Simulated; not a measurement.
# TmHg, BLYP: a self-consistent calculation at fixed positions

Program: an electronic-structure code (development build), plane waves with its own PAW datasets. The cell is strained, with displaced atoms. It was generated, and needn't be a real material.

## Input

Lengths are in Å, energies in eV and positions fractional. Keys for the starting density, mixing and convergence are left out.

```yaml
crystal:
  lattice:
    - [3.631079, 0.027816, -0.003311]
    - [0.027816, 3.602106, -0.026729]
    - [-0.003311, -0.026729, 3.597711]
  atoms:
    - { symbol: Tm, position: [0.468747, 0.449434, 0.459089], spin: 2.0 }
    - { symbol: Hg, position: [0.084846, 0.920706, 0.008742] }
kpoints:
  mp_grid: { grid: [5, 5, 5], shift: [0.5, 0.0, 0.5] }
magnetization:
  spin_polarized: true
  magnetic_field: -29.27
scf:
  occupations: { method: fermi_dirac }
hamiltonian:
  pseudopotentials: { kind: paw }
  xc: blyp
basis:
  ecutwfc: 420
```

## Result

- Free energy: -26775.9481 eV per cell, -13387.9740 eV per atom (its zero depends on the PAW datasets)
- Energy extrapolated to zero smearing: -26775.8410 eV per cell
- Valence electrons: 43
- k-points at the start of the run: 63
- Spin: collinear
- Total spin moment of the cell: about -1.3 μB

Electrons near each atom are the smooth valence density's integral over a sphere (radii in Å: Tm 1.40, Hg 1.40). The spheres may overlap, only waves up to 11 Å⁻¹ are summed, and the values aren't ionic charges. The spin moments are the program's own, from other spheres that don't overlap.

| Atom | Electrons | Spin moment, μB |
|---|---|---|
| Tm 1 | 20.94 | -1.28 |
| Hg 2 | 18.80 | 0.01 |

Long-wave Fourier components of the smooth valence density, as the integral over the cell of the density times exp(-iG·r), in electrons:

| h k l | d, Å | Re | Im |
|---|---|---|---|
| 1 0 0 | 3.631 | -4.67 | -10.7 |
| 0 1 0 | 3.602 | -3.88 | 1.44 |
| 0 0 1 | 3.597 | -2.46 | -5.21 |
| 1 1 0 | 2.577 | 23.3 | 6.67 |
| 0 1 -1 | 2.564 | 23.4 | 6.51 |
| 1 0 -1 | 2.558 | 23.7 | -5.79 |
| 1 0 1 | 2.553 | 21.7 | 0.30 |
| 1 -1 0 | 2.538 | 19.5 | -10.8 |
| 0 1 1 | 2.526 | 21.4 | 12.2 |
| 1 1 -1 | 2.107 | -3.60 | -2.96 |
| 1 1 1 | 2.083 | -0.61 | -9.22 |
| 1 -1 1 | 2.083 | -8.29 | -8.86 |
| 1 -1 -1 | 2.064 | -6.71 | -2.21 |
| 2 0 0 | 1.815 | 12.8 | -1.69 |

This state isn't known to be the ground state. An open f shell has many self-consistent states, and a run often ends in a higher one.
